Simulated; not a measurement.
# Li4Cr2Cl8Tl4S4, a composed functional: a self-consistent calculation at fixed positions

Program: an electronic-structure code (development build), plane waves with its own PAW datasets. The cell is a stack of two films. It was generated, and needn't be a real material.

## Input

Lengths are in Å, energies in eV and positions fractional. Keys for the starting density, mixing and convergence are left out.

```yaml
crystal:
  lattice:
    - [7.291578, 0.199178, 0.005423]
    - [-0.104805, 7.679803, 0.14306]
    - [0.006877, 0.171664, 9.456471]
  atoms:
    - { symbol: Li, position: [0.091457, 0.193639, 0.243924] }
    - { symbol: Li, position: [0.595869, 0.21326, 0.094452] }
    - { symbol: Li, position: [0.60292, 0.949037, 0.472065] }
    - { symbol: Li, position: [0.610572, 0.450381, 0.473649] }
    - { symbol: Cr, position: [0.858611, 0.693426, 0.17253] }
    - { symbol: Cr, position: [0.352615, 0.705225, 0.160288] }
    - { symbol: Cl, position: [0.844394, 0.197415, 0.477266] }
    - { symbol: Cl, position: [0.370573, 0.215914, 0.472967] }
    - { symbol: Cl, position: [0.343972, 0.705131, 0.446962] }
    - { symbol: Cl, position: [0.859203, 0.69277, 0.446362] }
    - { symbol: Cl, position: [0.61086, 0.924937, 0.196947] }
    - { symbol: Cl, position: [0.614158, 0.464212, 0.179415] }
    - { symbol: Cl, position: [0.121895, 0.444001, 0.164791] }
    - { symbol: Cl, position: [0.123711, 0.941258, 0.159317] }
    - { symbol: Tl, position: [0.685677, 0.225481, 0.638293] }
    - { symbol: Tl, position: [0.176665, 0.242775, 0.664141] }
    - { symbol: Tl, position: [0.173907, 0.72451, 0.650765] }
    - { symbol: Tl, position: [0.661851, 0.740318, 0.656381] }
    - { symbol: S, position: [0.421402, 0.408624, 0.822664] }
    - { symbol: S, position: [0.93302, 0.037974, 0.815924] }
    - { symbol: S, position: [0.921047, 0.552253, 0.922851] }
    - { symbol: S, position: [0.43705, 0.911538, 0.91519] }
kpoints:
  mp_grid: { grid: [3, 3, 2], shift: [0.0, 0.0, 0.0] }
magnetization:
  spin_polarized: false
scf:
  occupations: { method: fermi_dirac }
  lower_state_search: "off"
hamiltonian:
  pseudopotentials: { kind: paw }
  xc: { exchange: b88, correlation: lyp }
basis:
  ecutwfc: 420
```

## Result

- Free energy: -65782.7229 eV per cell, -2990.1238 eV per atom (its zero depends on the PAW datasets)
- Energy extrapolated to zero smearing: -65782.3305 eV per cell
- Valence electrons: 172
- k-points at the start of the run: 10
- Spin: not polarised

Electrons near each atom are the smooth valence density's integral over a sphere (radii in Å: Li 1.40, Cr 1.40, Cl 1.28, Tl 1.40, S 1.32). The spheres may overlap, only waves up to 11 Å⁻¹ are summed, and the values aren't ionic charges.

| Atom | Electrons |
|---|---|
| Li 1 | 3.14 |
| Li 2 | 2.73 |
| Li 3 | 2.79 |
| Li 4 | 2.79 |
| Cr 5 | 12.82 |
| Cr 6 | 12.80 |
| Cl 7 | 6.80 |
| Cl 8 | 6.36 |
| Cl 9 | 6.36 |
| Cl 10 | 6.30 |
| Cl 11 | 6.25 |
| Cl 12 | 6.26 |
| Cl 13 | 6.25 |
| Cl 14 | 6.24 |
| Tl 15 | 11.91 |
| Tl 16 | 11.36 |
| Tl 17 | 11.33 |
| Tl 18 | 11.31 |
| S 19 | 5.04 |
| S 20 | 5.04 |
| S 21 | 5.00 |
| S 22 | 5.00 |

Long-wave Fourier components of the smooth valence density, as its integral over the cell times exp(-iG·r), in electrons:

| h k l | d, Å | Re | Im |
|---|---|---|---|
| 0 0 1 | 9.452 | -16.0 | -2.72 |
| 0 1 0 | 7.676 | -7.82 | 21.5 |
| 1 0 0 | 7.294 | -4.68 | 2.54 |
| 0 1 1 | 6.069 | 17.3 | 20.0 |
| 0 1 -1 | 5.854 | -24.8 | 5.83 |
| 1 0 1 | 5.778 | 4.53 | -4.71 |
| 1 0 -1 | 5.770 | 2.61 | -5.39 |
| 1 1 0 | 5.324 | -0.67 | 0.52 |
| 1 -1 0 | 5.252 | -1.69 | 1.89 |
| 0 0 2 | 4.726 | -16.7 | -49.5 |
| 1 1 1 | 4.692 | -7.26 | -1.13 |
| 1 -1 -1 | 4.638 | 2.43 | -6.06 |
| 1 1 -1 | 4.587 | 0.73 | -6.55 |
| 1 -1 1 | 4.545 | -5.39 | -0.38 |

This state isn't known to be the ground state.
